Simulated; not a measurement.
# Sm2O2, PBEsol +U: a self-consistent calculation at fixed positions

Program: an electronic-structure code (development build), plane waves with its own PAW datasets. The cell is a known structure type with other elements put in, at an estimated volume. It was generated, and needn't be a real material.

## Input

Lengths are in Å, energies in eV and positions fractional. Keys for the starting density, mixing and convergence are left out.

```yaml
crystal:
  lattice:
    - [5.15391419, 2.5769571, 2.5769571]
    - [2.5769571, 5.15391419, 2.5769571]
    - [2.5769571, 2.5769571, 5.15391419]
  atoms:
    - { symbol: Sm, position: [0.0, 0.0, 0.0], spin: 4.2 }
    - { symbol: Sm, position: [0.5, 0.5, 0.5], spin: 4.2 }
    - { symbol: O, position: [0.25, 0.25, 0.25] }
    - { symbol: O, position: [0.75, 0.75, 0.75] }
  symmetry: { detect: false, time_reversal: true }
kpoints:
  mp_grid: { grid: [6, 6, 6], shift: [0.0, 0.0, 0.0] }
magnetization:
  spin_polarized: true
scf:
  occupations: { method: fermi_dirac }
hamiltonian:
  pseudopotentials: { kind: paw }
  xc: pbesol
  hubbard:
    projectors: all-electron-ortho-atomic
    sites: [{ species: Sm, l: f, u_eff: 6.7 }]
basis:
  ecutwfc: 420
```

## Result

- Free energy: -17415.7855 eV per cell, -4353.9464 eV per atom (its zero depends on the PAW datasets)
- Energy extrapolated to zero smearing: -17415.7793 eV per cell
- Valence electrons: 44
- k-points at the start of the run: 112
- Spin: collinear
- Total spin moment of the cell: about 12.0 μB

Electrons near each atom are the smooth valence density's integral over a sphere (radii in Å: Sm 1.40, O 0.95). The spheres may overlap, only waves up to 11 Å⁻¹ are summed, and the values aren't ionic charges. The spin moments are the program's own, from other spheres that don't overlap.

| Atom | Electrons | Spin moment, μB |
|---|---|---|
| Sm 1 | 13.90 | 5.74 |
| Sm 2 | 13.90 | 5.74 |
| O 3 | 5.60 | -0.08 |
| O 4 | 5.60 | -0.08 |

Long-wave Fourier components of the smooth valence density, as its integral over the cell times exp(-iG·r), in electrons:

| h k l | d, Å | Re | Im |
|---|---|---|---|
| 2 2 2 | 2.976 | 8.63 | 0.00 |
| 1 0 1 | 2.976 | 8.62 | 0.00 |
| 0 1 1 | 2.976 | 8.63 | 0.00 |
| 1 1 0 | 2.976 | 8.62 | 0.00 |
| 1 1 2 | 2.577 | 23.3 | 0.00 |
| 1 2 1 | 2.577 | 23.3 | 0.00 |
| 2 1 1 | 2.577 | 23.3 | 0.00 |
| 3 2 3 | 1.822 | 13.9 | 0.00 |
| 2 3 3 | 1.822 | 13.9 | 0.00 |
| 3 3 2 | 1.822 | 13.9 | 0.00 |
| 0 1 -1 | 1.822 | 13.9 | 0.00 |
| 1 0 -1 | 1.822 | 13.9 | 0.00 |
| 1 -1 0 | 1.822 | 13.9 | 0.00 |
| 0 2 1 | 1.742 | 0.03 | 0.00 |

This state isn't known to be the ground state. An open f shell has many self-consistent states, and a run often ends in a higher one.
